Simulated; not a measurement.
# Ge2ThRu2, LDA with spin-orbit coupling: a self-consistent calculation at fixed positions

Program: an electronic-structure code (development build), plane waves with its own PAW datasets. The cell is strained, with displaced atoms. It was generated, and needn't be a real material.

## Input

Lengths are in Å, energies in eV and positions fractional. Keys for the starting density, mixing and convergence are left out.

```yaml
crystal:
  lattice:
    - [-0.033919, 4.315154, -0.079492]
    - [4.134486, -0.033919, 0.017134]
    - [2.030308, 2.23329, -4.932948]
  atoms:
    - { symbol: Ge, position: [0.374313, 0.352774, 0.244503] }
    - { symbol: Ge, position: [0.614846, 0.630847, 0.741128] }
    - { symbol: Th, position: [0.998776, 0.010059, 0.995439] }
    - { symbol: Ru, position: [0.754515, 0.253198, 0.498707], spin: 2, spin_axis: [0.35108, 0.38618, -0.853] }
    - { symbol: Ru, position: [0.255233, 0.758406, 0.490281], spin: 2, spin_axis: [0.35108, 0.38618, -0.853] }
kpoints:
  mp_grid: { grid: [5, 5, 4], shift: [0.0, 0.0, 0.5] }
magnetization:
  noncollinear: true
  spin_orbit: true
scf:
  occupations: { method: cold, width: 0.0395 }
hamiltonian:
  pseudopotentials: { kind: paw_fr }
  xc: lda
basis:
  ecutwfc: 420
```

## Result

- Free energy: -32896.8116 eV per cell, -6579.3623 eV per atom (its zero depends on the PAW datasets)
- Energy extrapolated to zero smearing: -32896.8113 eV per cell
- Valence electrons: 72
- k-points at the start of the run: 100
- Spin: spinor wavefunctions, with every site's spin moment under 0.01 μB

Electrons near each atom are the smooth valence density's integral over a sphere (radii in Å: Ge 1.40, Th 1.40, Ru 1.40). The spheres may overlap, only waves up to 11 Å⁻¹ are summed, and the values aren't ionic charges.

| Atom | Electrons |
|---|---|
| Ge 1 | 13.65 |
| Ge 2 | 13.64 |
| Th 3 | 8.54 |
| Ru 4 | 15.47 |
| Ru 5 | 15.48 |

Long-wave Fourier components of the smooth valence density, as the integral over the cell of the density times exp(-iG·r), in electrons:

| h k l | d, Å | Re | Im |
|---|---|---|---|
| 0 0 1 | 4.899 | -19.0 | -0.70 |
| 1 0 1 | 4.002 | -9.54 | -0.98 |
| 1 0 0 | 3.894 | -10.2 | -0.50 |
| 0 1 0 | 3.820 | -7.88 | -1.11 |
| 0 1 1 | 3.798 | -10.6 | -1.80 |
| 1 -1 0 | 3.008 | 3.63 | -0.18 |
| 1 1 1 | 2.961 | 3.59 | 3.05 |
| 1 0 2 | 2.652 | 17.0 | 1.87 |
| 1 -1 1 | 2.600 | 17.1 | 0.89 |
| 0 1 -1 | 2.572 | 15.5 | -0.10 |
| 1 0 -1 | 2.558 | 15.2 | -0.22 |
| 1 1 2 | 2.557 | 19.5 | 0.13 |
| 0 1 2 | 2.553 | 13.4 | 1.59 |
| 1 -1 -1 | 2.528 | 20.5 | -0.47 |

This state isn't known to be the ground state.
